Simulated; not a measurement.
# Hg4Cd4Se4S4, a composed functional: a self-consistent calculation at fixed positions

Program: an electronic-structure code (development build), plane waves with its own PAW datasets. The cell is a known structure type with other elements put in, at an estimated volume. It was generated, and needn't be a real material.

## Input

Lengths are in Å, energies in eV and positions fractional. Keys for the starting density, mixing and convergence are left out.

```yaml
crystal:
  lattice:
    - [8.801172, 0.0, 0.0]
    - [4.400586, -8.976353, 0.0]
    - [0.0, 0.0, -4.506307]
  atoms:
    - { symbol: Hg, position: [0.7382, 0.0, 0.5] }
    - { symbol: Hg, position: [0.2618, 0.0, 0.5] }
    - { symbol: Hg, position: [0.8529, 0.2942, 0.5] }
    - { symbol: Hg, position: [0.1471, 0.7058, 0.5] }
    - { symbol: Cd, position: [0.5736, 0.2794, 0.0] }
    - { symbol: Cd, position: [0.4264, 0.7206, 0.0] }
    - { symbol: Cd, position: [0.853, 0.7206, 0.0] }
    - { symbol: Cd, position: [0.147, 0.2794, 0.0] }
    - { symbol: Se, position: [0.7525, 0.495, 0.0] }
    - { symbol: Se, position: [0.2475, 0.505, 0.0] }
    - { symbol: Se, position: [0.5, 0.0, 0.0] }
    - { symbol: Se, position: [0.0, 0.0, 0.0] }
    - { symbol: S, position: [0.6078, 0.2586, 0.5] }
    - { symbol: S, position: [0.3922, 0.7414, 0.5] }
    - { symbol: S, position: [0.8664, 0.7414, 0.5] }
    - { symbol: S, position: [0.1336, 0.2586, 0.5] }
kpoints:
  mp_grid: { grid: [3, 2, 4], shift: [0.0, 0.5, 0.0] }
magnetization:
  spin_polarized: false
scf:
  occupations: { method: fermi_dirac, width: 0.0215 }
  lower_state_search: "off"
hamiltonian:
  pseudopotentials: { kind: paw }
  xc: { exchange: b88, correlation: lyp }
basis:
  ecutwfc: 420
```

## Result

- Free energy: -113986.6559 eV per cell, -7124.1660 eV per atom (its zero depends on the PAW datasets)
- Energy extrapolated to zero smearing: -113986.6558 eV per cell
- Valence electrons: 248
- k-points at the start of the run: 9
- Spin: not polarised

Electrons near each atom are the smooth valence density's integral over a sphere (radii in Å: Hg 1.40, Cd 1.40, Se 1.40, S 1.32). The spheres may overlap, only waves up to 11 Å⁻¹ are summed, and the values aren't ionic charges.

| Atom | Electrons |
|---|---|
| Hg 1 | 18.76 |
| Hg 2 | 18.76 |
| Hg 3 | 18.73 |
| Hg 4 | 18.73 |
| Cd 5 | 18.95 |
| Cd 6 | 18.95 |
| Cd 7 | 18.95 |
| Cd 8 | 18.95 |
| Se 9 | 15.05 |
| Se 10 | 15.05 |
| Se 11 | 14.99 |
| Se 12 | 14.92 |
| S 13 | 5.78 |
| S 14 | 5.78 |
| S 15 | 5.78 |
| S 16 | 5.78 |

Long-wave Fourier components of the smooth valence density, as its integral over the cell times exp(-iG·r), in electrons:

| h k l | d, Å | Re | Im |
|---|---|---|---|
| 0 1 0 | 8.976 | 12.3 | 0.00 |
| 1 0 0 | 7.903 | 7.97 | 0.00 |
| 1 1 0 | 7.903 | 7.97 | 0.00 |
| 1 2 0 | 4.949 | -19.9 | 0.00 |
| 1 -1 0 | 4.949 | -19.9 | 0.00 |
| 0 0 1 | 4.506 | 38.7 | 0.00 |
| 0 2 0 | 4.488 | -19.1 | 0.00 |
| 2 1 0 | 4.401 | -20.7 | 0.00 |
| 0 1 1 | 4.027 | -32.6 | 0.00 |
| 0 1 -1 | 4.027 | -32.6 | 0.00 |
| 2 0 0 | 3.951 | -26.7 | 0.00 |
| 2 2 0 | 3.951 | -26.7 | 0.00 |
| 1 0 1 | 3.915 | -23.6 | 0.00 |
| 1 0 -1 | 3.915 | -23.6 | 0.00 |

This state isn't known to be the ground state.
